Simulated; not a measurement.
# Cs4Ga2As4, a composed functional: a self-consistent calculation at fixed positions

Program: an electronic-structure code (development build), plane waves with its own PAW datasets. The cell is a known structure type with other elements put in, at an estimated volume. It was generated, and needn't be a real material.

## Input

Lengths are in Å, energies in eV and positions fractional. Keys for the starting density, mixing and convergence are left out.

```yaml
crystal:
  lattice:
    - [0.0, 0.0, 6.467349]
    - [7.265694, -3.813419, 3.233675]
    - [7.265694, 3.813419, -3.233675]
  atoms:
    - { symbol: Cs, position: [0.3356, 0.0173, 0.6885] }
    - { symbol: Cs, position: [0.6644, 0.9827, 0.3115] }
    - { symbol: Cs, position: [0.1644, 0.6885, 0.0173] }
    - { symbol: Cs, position: [0.8356, 0.3115, 0.9827] }
    - { symbol: Ga, position: [0.25, 0.5, 0.5] }
    - { symbol: Ga, position: [0.75, 0.5, 0.5] }
    - { symbol: As, position: [0.3458, 0.7452, 0.4368] }
    - { symbol: As, position: [0.6542, 0.2548, 0.5632] }
    - { symbol: As, position: [0.1542, 0.4368, 0.7452] }
    - { symbol: As, position: [0.8458, 0.5632, 0.2548] }
kpoints:
  mp_grid: { grid: [4, 3, 3], shift: [0.5, 0.0, 0.0] }
magnetization:
  spin_polarized: false
scf:
  occupations: { method: fermi_dirac }
  lower_state_search: "off"
hamiltonian:
  pseudopotentials: { kind: paw }
  xc: { exchange: r2scan, correlation: pbe }
basis:
  ecutwfc: 500
```

## Result

- Free energy: -49782.4855 eV per cell, -4978.2485 eV per atom (its zero depends on the PAW datasets)
- Energy extrapolated to zero smearing: -49782.3468 eV per cell
- Valence electrons: 122
- k-points at the start of the run: 12
- Spin: not polarised

Electrons near each atom are the smooth valence density's integral over a sphere (radii in Å: Cs 1.40, Ga 1.40, As 1.40). The spheres may overlap, only waves up to 11 Å⁻¹ are summed, and the values aren't ionic charges.

| Atom | Electrons |
|---|---|
| Cs 1 | 6.71 |
| Cs 2 | 6.71 |
| Cs 3 | 6.71 |
| Cs 4 | 6.71 |
| Ga 5 | 12.37 |
| Ga 6 | 12.37 |
| As 7 | 14.14 |
| As 8 | 14.14 |
| As 9 | 14.14 |
| As 10 | 14.14 |

Long-wave Fourier components of the smooth valence density, as its integral over the cell times exp(-iG·r), in electrons:

| h k l | d, Å | Re | Im |
|---|---|---|---|
| 0 1 1 | 7.266 | 39.5 | 0.00 |
| 0 0 1 | 6.753 | -41.6 | 0.00 |
| 0 1 0 | 6.753 | -41.6 | 0.00 |
| 0 1 2 | 4.089 | -25.9 | 0.00 |
| 0 2 1 | 4.089 | -25.9 | 0.00 |
| 1 0 -2 | 4.081 | -20.4 | 0.00 |
| 1 2 0 | 4.081 | 20.4 | 0.00 |
| 1 1 1 | 4.081 | -20.4 | 0.00 |
| 1 -1 -1 | 4.081 | 20.4 | 0.00 |
| 0 1 -1 | 3.813 | -4.96 | 0.00 |
| 0 2 2 | 3.633 | -24.0 | 0.00 |
| 0 0 2 | 3.377 | 14.5 | 0.00 |
| 0 2 0 | 3.377 | 14.5 | 0.00 |
| 2 1 -1 | 3.234 | 37.5 | 0.00 |

This state isn't known to be the ground state.
